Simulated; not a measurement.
# Cr3As3Lu3, a composed functional: a self-consistent calculation at fixed positions

Program: an electronic-structure code (development build), plane waves with its own PAW datasets. The cell is a known structure type with other elements put in, at an estimated volume. It was generated, and needn't be a real material.

## Input

Lengths are in Å, energies in eV and positions fractional. Keys for the starting density, mixing and convergence are left out.

```yaml
crystal:
  lattice:
    - [6.956783, 0.0, 0.0]
    - [-3.478391, 6.024751, 0.0]
    - [0.0, 0.0, 3.575898]
  atoms:
    - { symbol: Cr, position: [0.2536, 0.0, 0.0] }
    - { symbol: Cr, position: [0.7464, 0.7464, 0.0] }
    - { symbol: Cr, position: [0.0, 0.2536, 0.0] }
    - { symbol: As, position: [0.3333, 0.6667, 0.0] }
    - { symbol: As, position: [0.6667, 0.3333, 0.0] }
    - { symbol: Lu, position: [0.5937, 0.0, 0.5] }
    - { symbol: Lu, position: [0.4063, 0.4063, 0.5] }
    - { symbol: Lu, position: [0.0, 0.5937, 0.5] }
    - { symbol: As, position: [0.0, 0.0, 0.5] }
kpoints:
  mp_grid: { grid: [2, 2, 4], shift: [0, 0, 0] }
magnetization:
  spin_polarized: false
scf:
  occupations: { method: fermi_dirac }
hamiltonian:
  pseudopotentials: { kind: paw }
  xc: { exchange: pbesol, correlation: pbesol, exx: { coeff: 0.369 } }
basis:
  ecutwfc: 420
```

## Result

The hybrid ran on the mesh above. Its free energy and density were then corrected to a 3×3×5 mesh, by adding the change that a PBEsol run showed between the two meshes.

- Free energy: -68553.1368 eV per cell, -7617.0152 eV per atom (its zero depends on the PAW datasets)
- Valence electrons: 162
- k-points at the start of the run: 9
- Spin: not polarised

Electrons near each atom are the smooth valence density's integral over a sphere (radii in Å: Cr 1.40, As 1.40, Lu 1.40). The spheres may overlap, only waves up to 11 Å⁻¹ are summed, and the values aren't ionic charges.

| Atom | Electrons |
|---|---|
| Cr 1 | 13.43 |
| Cr 2 | 13.43 |
| Cr 3 | 13.43 |
| As 4 | 14.54 |
| As 5 | 14.54 |
| Lu 6 | 23.09 |
| Lu 7 | 23.08 |
| Lu 8 | 23.09 |
| As 9 | 14.55 |

Long-wave Fourier components of the smooth valence density, as its integral over the cell times exp(-iG·r), in electrons:

| h k l | d, Å | Re | Im |
|---|---|---|---|
| 0 1 0 | 6.025 | -2.86 | 0.00 |
| 1 0 0 | 6.025 | -2.86 | 0.00 |
| 1 -1 0 | 6.025 | -2.88 | 0.00 |
| 0 0 1 | 3.576 | -14.1 | 0.00 |
| 1 1 0 | 3.478 | -1.57 | 17.0 |
| 1 -2 0 | 3.478 | -1.56 | 17.0 |
| 2 -1 0 | 3.478 | -1.56 | -17.0 |
| 0 1 1 | 3.075 | 0.26 | 0.01 |
| 0 1 -1 | 3.075 | 0.26 | 0.01 |
| 1 0 1 | 3.075 | 0.26 | 0.01 |
| 1 0 -1 | 3.075 | 0.26 | 0.01 |
| 1 -1 1 | 3.075 | 0.25 | 0.00 |
| 1 -1 -1 | 3.075 | 0.25 | 0.00 |
| 0 2 0 | 3.012 | 20.8 | 0.00 |

This state isn't known to be the ground state.
